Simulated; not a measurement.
# Br4Fe2, r2SCAN: a self-consistent calculation at fixed positions

Program: an electronic-structure code (development build), plane waves with its own PAW datasets. The cell is a known structure type with other elements put in, at an estimated volume. It was generated, and needn't be a real material.

## Input

Lengths are in Å, energies in eV and positions fractional. Keys for the starting density, mixing and convergence are left out.

```yaml
crystal:
  lattice:
    - [0.0, 0.0, 5.577147]
    - [5.639032, 0.0, 0.0]
    - [2.819516, 5.231976, -2.788573]
  atoms:
    - { symbol: Br, position: [0.11171, 0.09529, 0.22342] }
    - { symbol: Br, position: [0.88829, 0.90471, 0.77658] }
    - { symbol: Br, position: [0.38829, 0.31871, 0.77658] }
    - { symbol: Br, position: [0.61171, 0.68129, 0.22342] }
    - { symbol: Fe, position: [0.25, 0.0, 0.0] }
    - { symbol: Fe, position: [0.75, 0.0, 0.0] }
kpoints:
  mp_grid: { grid: [4, 4, 4], shift: [0.0, 0.0, 0.5] }
magnetization:
  spin_polarized: false
scf:
  occupations: { method: fermi_dirac }
  lower_state_search: "off"
hamiltonian:
  pseudopotentials: { kind: paw }
  xc: r2scan
basis:
  ecutwfc: 500
```

## Result

- Free energy: -20141.8854 eV per cell, -3356.9809 eV per atom (its zero depends on the PAW datasets)
- Energy extrapolated to zero smearing: -20141.7775 eV per cell
- Valence electrons: 60
- k-points at the start of the run: 17
- Spin: not polarised

Electrons near each atom are the smooth valence density's integral over a sphere (radii in Å: Br 1.40, Fe 1.40). The spheres may overlap, only waves up to 11 Å⁻¹ are summed, and the values aren't ionic charges.

| Atom | Electrons |
|---|---|
| Br 1 | 6.42 |
| Br 2 | 6.42 |
| Br 3 | 6.42 |
| Br 4 | 6.42 |
| Fe 5 | 16.59 |
| Fe 6 | 16.59 |

Long-wave Fourier components of the smooth valence density, as the integral over the cell of the density times exp(-iG·r), in electrons:

| h k l | d, Å | Re | Im |
|---|---|---|---|
| 0 0 1 | 5.232 | 31.7 | 0.00 |
| 0 1 0 | 4.964 | 31.9 | 0.00 |
| 0 1 1 | 4.964 | 31.9 | 0.00 |
| 1 -1 0 | 3.160 | 11.8 | 0.00 |
| 1 -1 -2 | 3.160 | -11.8 | 0.00 |
| 1 1 1 | 3.160 | -11.8 | 0.00 |
| 1 1 -1 | 3.160 | 11.8 | 0.00 |
| 0 1 2 | 2.966 | 21.1 | 0.00 |
| 0 1 -1 | 2.966 | 21.1 | 0.00 |
| 0 2 1 | 2.820 | 13.6 | 0.00 |
| 2 0 -1 | 2.789 | -12.2 | 0.00 |
| 0 0 2 | 2.616 | 13.2 | 0.00 |
| 0 2 0 | 2.482 | 19.2 | 0.00 |
| 0 2 2 | 2.482 | 19.2 | 0.00 |

This state isn't known to be the ground state. Spin polarisation was switched off, and a magnetic state may lie much lower.
